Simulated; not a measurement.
# SRe, a composed functional: a self-consistent calculation at fixed positions

Program: an electronic-structure code (development build), plane waves with its own PAW datasets. The cell is a known structure type with other elements put in, at an estimated volume. It was generated, and needn't be a real material.

## Input

Lengths are in Å, energies in eV and positions fractional. Keys for the starting density, mixing and convergence are left out.

```yaml
crystal:
  lattice:
    - [0.0, 2.71881302, 2.71881302]
    - [2.71881302, 0.0, 2.71881302]
    - [2.71881302, 2.71881302, 0.0]
  atoms:
    - { symbol: S, position: [0.0, 0.0, 0.0] }
    - { symbol: Re, position: [0.25, 0.25, 0.25] }
kpoints:
  mp_grid: { grid: [6, 6, 6], shift: [0.0, 0.0, 0.0] }
magnetization:
  spin_polarized: false
scf:
  occupations: { method: fermi_dirac }
  lower_state_search: "off"
hamiltonian:
  pseudopotentials: { kind: paw }
  xc: { exchange: b88, correlation: pbe }
basis:
  ecutwfc: 420
```

## Result

- Free energy: -11810.6056 eV per cell, -5905.3028 eV per atom (its zero depends on the PAW datasets)
- Energy extrapolated to zero smearing: -11810.5726 eV per cell
- Valence electrons: 21
- k-points at the start of the run: 16
- Spin: not polarised

Electrons near each atom are the smooth valence density's integral over a sphere (radii in Å: S 1.32, Re 1.40). The spheres may overlap, only waves up to 11 Å⁻¹ are summed, and the values aren't ionic charges.

| Atom | Electrons |
|---|---|
| S 1 | 5.77 |
| Re 2 | 13.69 |

Long-wave Fourier components of the smooth valence density, as its integral over the cell times exp(-iG·r), in electrons:

| h k l | d, Å | Re | Im |
|---|---|---|---|
| 0 0 1 | 3.139 | 2.78 | -8.59 |
| 0 1 0 | 3.139 | 2.78 | -8.59 |
| 1 0 0 | 3.139 | 2.78 | -8.59 |
| 1 1 1 | 3.139 | 2.78 | 8.59 |
| 0 1 1 | 2.719 | -5.26 | 0.00 |
| 1 0 1 | 2.719 | -5.26 | 0.00 |
| 1 1 0 | 2.719 | -5.26 | 0.00 |
| 0 1 -1 | 1.923 | 4.89 | 0.00 |
| 1 0 -1 | 1.923 | 4.89 | 0.00 |
| 1 1 2 | 1.923 | 4.89 | 0.00 |
| 1 2 1 | 1.923 | 4.89 | 0.00 |
| 1 -1 0 | 1.923 | 4.89 | 0.00 |
| 2 1 1 | 1.923 | 4.89 | 0.00 |
| 0 1 2 | 1.639 | 0.09 | 2.93 |

This state isn't known to be the ground state.
